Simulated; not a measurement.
# F4In2Ag2, a composed functional: a self-consistent calculation at fixed positions

Program: an electronic-structure code (development build), plane waves with its own PAW datasets. The cell is a known structure type with other elements put in, at an estimated volume. It was generated, and needn't be a real material.

## Input

Lengths are in Å, energies in eV and positions fractional. Keys for the starting density, mixing and convergence are left out.

```yaml
crystal:
  lattice:
    - [1.760182, 3.048721, 0.0]
    - [-1.760182, 3.048721, 0.0]
    - [0.0, 0.0, 13.327616]
  atoms:
    - { symbol: F, position: [0.3333, 0.3334, 0.0851] }
    - { symbol: F, position: [0.6666, 0.6667, 0.5851] }
    - { symbol: F, position: [0.3333, 0.3334, 0.4149] }
    - { symbol: F, position: [0.6667, 0.6667, 0.9149] }
    - { symbol: In, position: [0.0, 0.0, 0.0] }
    - { symbol: In, position: [0.0, 0.0, 0.5] }
    - { symbol: Ag, position: [0.3333, 0.3334, 0.25] }
    - { symbol: Ag, position: [0.6666, 0.6667, 0.75] }
kpoints:
  mp_grid: { grid: [4, 4, 1], shift: [0, 0, 0] }
magnetization:
  spin_polarized: false
scf:
  occupations: { method: fermi_dirac }
hamiltonian:
  pseudopotentials: { kind: paw }
  xc: { exchange: pbe, correlation: pbe, exx: { coeff: 0.445 } }
basis:
  ecutwfc: 420
```

## Result

The hybrid ran on the mesh above. Its free energy and density were then corrected to a 6×6×2 mesh, by adding the change that a PBE run showed between the two meshes.

- Free energy: -29626.7403 eV per cell, -3703.3425 eV per atom (its zero depends on the PAW datasets)
- Valence electrons: 92
- k-points at the start of the run: 10
- Spin: not polarised

Electrons near each atom are the smooth valence density's integral over a sphere (radii in Å: F 0.96, In 1.40, Ag 1.40). The spheres may overlap, only waves up to 11 Å⁻¹ are summed, and the values aren't ionic charges.

| Atom | Electrons |
|---|---|
| F 1 | 6.77 |
| F 2 | 6.77 |
| F 3 | 6.77 |
| F 4 | 6.77 |
| In 5 | 11.27 |
| In 6 | 11.27 |
| Ag 7 | 17.91 |
| Ag 8 | 17.91 |

Long-wave Fourier components of the smooth valence density, as its integral over the cell times exp(-iG·r), in electrons:

| h k l | d, Å | Re | Im |
|---|---|---|---|
| 0 0 2 | 6.664 | 0.77 | 0.00 |
| 0 0 4 | 3.332 | 31.2 | 0.00 |
| 0 1 0 | 3.049 | -8.64 | 0.01 |
| 1 0 0 | 3.049 | -8.64 | -0.01 |
| 1 1 0 | 3.049 | -8.63 | 0.00 |
| 0 1 1 | 2.972 | -31.5 | 0.01 |
| 0 1 -1 | 2.972 | 31.5 | -0.01 |
| 1 0 1 | 2.972 | -31.5 | -0.01 |
| 1 0 -1 | 2.972 | 31.5 | 0.01 |
| 1 1 1 | 2.972 | 31.5 | 0.00 |
| 1 1 -1 | 2.972 | -31.5 | 0.00 |
| 0 1 2 | 2.772 | 21.0 | 0.00 |
| 0 1 -2 | 2.772 | 21.0 | 0.00 |
| 1 0 2 | 2.772 | 21.0 | 0.01 |

This state isn't known to be the ground state.
